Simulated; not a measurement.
# IrF6K, PBE: a self-consistent calculation at fixed positions

Program: an electronic-structure code (development build), plane waves with its own PAW datasets. The cell is a known structure type with other elements put in, then strained and with its atoms displaced. It was generated, and needn't be a real material.

## Input

Lengths are in Å, energies in eV and positions fractional. Keys for the starting density, mixing and convergence are left out.

```yaml
crystal:
  lattice:
    - [3.693752, 2.133044, 2.424075]
    - [-3.693619, 2.132157, 2.424652]
    - [-0.000701, -4.265091, 2.424276]
  atoms:
    - { symbol: Ir, position: [0.011635, 0.015299, 0.983502] }
    - { symbol: F, position: [0.249848, 0.342945, 0.945354] }
    - { symbol: F, position: [0.95261, 0.246053, 0.335083] }
    - { symbol: F, position: [0.345994, 0.944531, 0.253244] }
    - { symbol: F, position: [0.764557, 0.657688, 0.050949] }
    - { symbol: F, position: [0.052665, 0.780732, 0.665808] }
    - { symbol: F, position: [0.669497, 0.051068, 0.754868] }
    - { symbol: K, position: [0.490668, 0.503687, 0.509609] }
kpoints:
  mp_grid: { grid: [4, 4, 4], shift: [0.5, 0.5, 0.5] }
magnetization:
  spin_polarized: false
scf:
  occupations: { method: fermi_dirac }
  lower_state_search: "off"
hamiltonian:
  pseudopotentials: { kind: paw }
  xc: pbe
basis:
  ecutwfc: 420
```

## Result

- Free energy: -18321.1150 eV per cell, -2290.1394 eV per atom (its zero depends on the PAW datasets)
- Energy extrapolated to zero smearing: -18320.9360 eV per cell
- Valence electrons: 68
- k-points at the start of the run: 32
- Spin: not polarised

Electrons near each atom are the smooth valence density's integral over a sphere (radii in Å: Ir 1.40, F 0.96, K 1.40). The spheres may overlap, only waves up to 11 Å⁻¹ are summed, and the values aren't ionic charges.

| Atom | Electrons |
|---|---|
| Ir 1 | 16.23 |
| F 2 | 6.68 |
| F 3 | 6.64 |
| F 4 | 6.61 |
| F 5 | 6.61 |
| F 6 | 6.70 |
| F 7 | 6.66 |
| K 8 | 7.83 |

Long-wave Fourier components of the smooth valence density, as the integral over the cell of the density times exp(-iG·r), in electrons:

| h k l | d, Å | Re | Im |
|---|---|---|---|
| 0 1 0 | 4.804 | 12.6 | -1.01 |
| 1 0 0 | 4.804 | 12.2 | -1.21 |
| 0 0 1 | 4.804 | 11.9 | 1.82 |
| 1 0 -1 | 3.694 | 14.9 | -1.15 |
| 1 -1 0 | 3.694 | 15.2 | 0.74 |
| 0 1 -1 | 3.693 | 13.2 | -2.74 |
| 0 1 1 | 3.162 | 6.19 | 0.47 |
| 1 1 0 | 3.162 | 7.75 | -1.48 |
| 1 0 1 | 3.161 | 7.57 | 0.93 |
| 1 -1 -1 | 2.929 | 13.4 | -2.88 |
| 1 1 -1 | 2.928 | 13.7 | -3.33 |
| 1 -1 1 | 2.928 | 13.8 | 2.14 |
| 1 1 1 | 2.424 | -24.2 | 1.46 |
| 0 2 0 | 2.402 | 5.94 | 0.11 |

This state isn't known to be the ground state.
